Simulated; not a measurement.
# K2O4Pr2, PBE: a self-consistent calculation at fixed positions

Program: an electronic-structure code (development build), plane waves with its own PAW datasets. The cell is a slab in vacuum. It was generated, and needn't be a real material.

## Input

Lengths are in Å, energies in eV and positions fractional. Keys for the starting density, mixing and convergence are left out.

```yaml
crystal:
  lattice:
    - [3.569771, 0.0, 0.0]
    - [-0.06085, -6.457534, 0.0]
    - [0.0, 0.0, 14.853155]
  atoms:
    - { symbol: K, position: [0.10195, 0.041664, 0.046682] }
    - { symbol: K, position: [0.609806, 0.200744, 0.241519] }
    - { symbol: O, position: [0.619509, 0.811696, 0.152165] }
    - { symbol: O, position: [0.134363, 0.968746, 0.349035] }
    - { symbol: O, position: [0.117079, 0.422511, 0.142379] }
    - { symbol: O, position: [0.612618, 0.578575, 0.330884] }
    - { symbol: Pr, position: [0.610121, 0.534236, 0.050392] }
    - { symbol: Pr, position: [0.09673, 0.68136, 0.243878] }
kpoints:
  mp_grid: { grid: [5, 3, 1], shift: [0.5, 0.0, 0.0] }
magnetization:
  spin_polarized: false
scf:
  occupations: { method: fermi_dirac }
  lower_state_search: "off"
hamiltonian:
  pseudopotentials: { kind: paw }
  xc: pbe
basis:
  ecutwfc: 420
```

## Result

- Free energy: -19216.6129 eV per cell, -2402.0766 eV per atom (its zero depends on the PAW datasets)
- Energy extrapolated to zero smearing: -19216.2447 eV per cell
- Valence electrons: 68
- k-points at the start of the run: 8
- Spin: not polarised

Electrons near each atom are the smooth valence density's integral over a sphere (radii in Å: K 1.40, O 0.95, Pr 1.40). The spheres may overlap, only waves up to 11 Å⁻¹ are summed, and the values aren't ionic charges.

| Atom | Electrons |
|---|---|
| K 1 | 7.89 |
| K 2 | 7.90 |
| O 3 | 5.63 |
| O 4 | 5.34 |
| O 5 | 5.67 |
| O 6 | 5.49 |
| Pr 7 | 10.55 |
| Pr 8 | 10.55 |

Long-wave Fourier components of the smooth valence density, as the integral over the cell of the density times exp(-iG·r), in electrons:

| h k l | d, Å | Re | Im |
|---|---|---|---|
| 0 0 1 | 14.853 | 21.5 | -47.1 |
| 0 0 2 | 7.427 | -11.4 | -13.2 |
| 0 1 0 | 6.457 | -7.14 | 9.04 |
| 0 1 1 | 5.922 | 2.40 | 4.51 |
| 0 1 -1 | 5.922 | -13.0 | -5.30 |
| 0 0 3 | 4.951 | 8.02 | -2.38 |
| 0 1 2 | 4.873 | 0.40 | 1.11 |
| 0 1 -2 | 4.873 | 2.03 | -9.88 |
| 0 1 3 | 3.929 | 1.50 | 1.13 |
| 0 1 -3 | 3.929 | 2.50 | 0.92 |
| 0 0 4 | 3.713 | 2.80 | -12.3 |
| 1 0 0 | 3.570 | 0.05 | 0.31 |
| 1 0 1 | 3.471 | -0.18 | 1.24 |
| 1 0 -1 | 3.471 | -0.60 | 1.29 |

This state isn't known to be the ground state. Spin polarisation was switched off, and a magnetic state may lie much lower.
